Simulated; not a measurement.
# Ir4Cl4Te4, PBE: a self-consistent calculation at fixed positions

Program: an electronic-structure code (development build), plane waves with its own PAW datasets. The cell is a known structure type with other elements put in, then strained and with its atoms displaced. It was generated, and needn't be a real material.

## Input

Lengths are in Å, energies in eV and positions fractional. Keys for the starting density, mixing and convergence are left out.

```yaml
crystal:
  lattice:
    - [5.918556, -0.018855, -0.002169]
    - [-0.046608, 14.870603, -0.119033]
    - [-0.001513, -0.033589, 4.097747]
  atoms:
    - { symbol: Ir, position: [0.023658, 0.311044, 0.980462] }
    - { symbol: Ir, position: [0.979594, 0.680949, 0.000173] }
    - { symbol: Ir, position: [0.51748, 0.183061, 0.489508] }
    - { symbol: Ir, position: [0.486847, 0.821916, 0.494118] }
    - { symbol: Cl, position: [0.282981, 0.434285, 0.013614] }
    - { symbol: Cl, position: [0.741608, 0.582122, 0.977318] }
    - { symbol: Cl, position: [0.758198, 0.066686, 0.494892] }
    - { symbol: Cl, position: [0.238928, 0.933243, 0.485993] }
    - { symbol: Te, position: [0.226605, 0.159297, 0.013843] }
    - { symbol: Te, position: [0.750081, 0.839211, 0.988889] }
    - { symbol: Te, position: [0.73106, 0.345099, 0.479832] }
    - { symbol: Te, position: [0.25706, 0.651947, 0.517089] }
kpoints:
  mp_grid: { grid: [3, 2, 5], shift: [0.5, 0.5, 0.0] }
magnetization:
  spin_polarized: false
scf:
  occupations: { method: fermi_dirac }
  lower_state_search: "off"
hamiltonian:
  pseudopotentials: { kind: paw }
  xc: pbe
basis:
  ecutwfc: 420
```

## Result

- Free energy: -79977.5204 eV per cell, -6664.7934 eV per atom (its zero depends on the PAW datasets)
- Energy extrapolated to zero smearing: -79977.3953 eV per cell
- Valence electrons: 160
- k-points at the start of the run: 15
- Spin: not polarised

Electrons near each atom are the smooth valence density's integral over a sphere (radii in Å: Ir 1.40, Cl 1.28, Te 1.40). The spheres may overlap, only waves up to 11 Å⁻¹ are summed, and the values aren't ionic charges.

| Atom | Electrons |
|---|---|
| Ir 1 | 15.76 |
| Ir 2 | 16.13 |
| Ir 3 | 15.82 |
| Ir 4 | 15.90 |
| Cl 5 | 6.17 |
| Cl 6 | 6.50 |
| Cl 7 | 6.24 |
| Cl 8 | 6.26 |
| Te 9 | 14.05 |
| Te 10 | 14.08 |
| Te 11 | 13.97 |
| Te 12 | 13.99 |

Long-wave Fourier components of the smooth valence density, as its integral over the cell times exp(-iG·r), in electrons:

| h k l | d, Å | Re | Im |
|---|---|---|---|
| 0 1 0 | 14.869 | 0.05 | -0.02 |
| 0 2 0 | 7.434 | -47.3 | -1.45 |
| 1 0 0 | 5.918 | -1.18 | 0.23 |
| 1 -1 0 | 5.511 | -16.9 | 1.16 |
| 1 1 0 | 5.487 | -21.1 | 0.08 |
| 0 3 0 | 4.956 | 0.14 | 3.79 |
| 1 -2 0 | 4.645 | 23.1 | 2.98 |
| 1 2 0 | 4.616 | -26.0 | -5.97 |
| 0 0 1 | 4.097 | -0.04 | -0.50 |
| 0 1 -1 | 3.967 | -8.87 | 2.33 |
| 0 1 1 | 3.934 | -14.8 | -1.29 |
| 1 -3 0 | 3.812 | 39.2 | -0.46 |
| 1 3 0 | 3.788 | 45.3 | 2.17 |
| 0 4 0 | 3.717 | -39.1 | -0.20 |

This state isn't known to be the ground state.
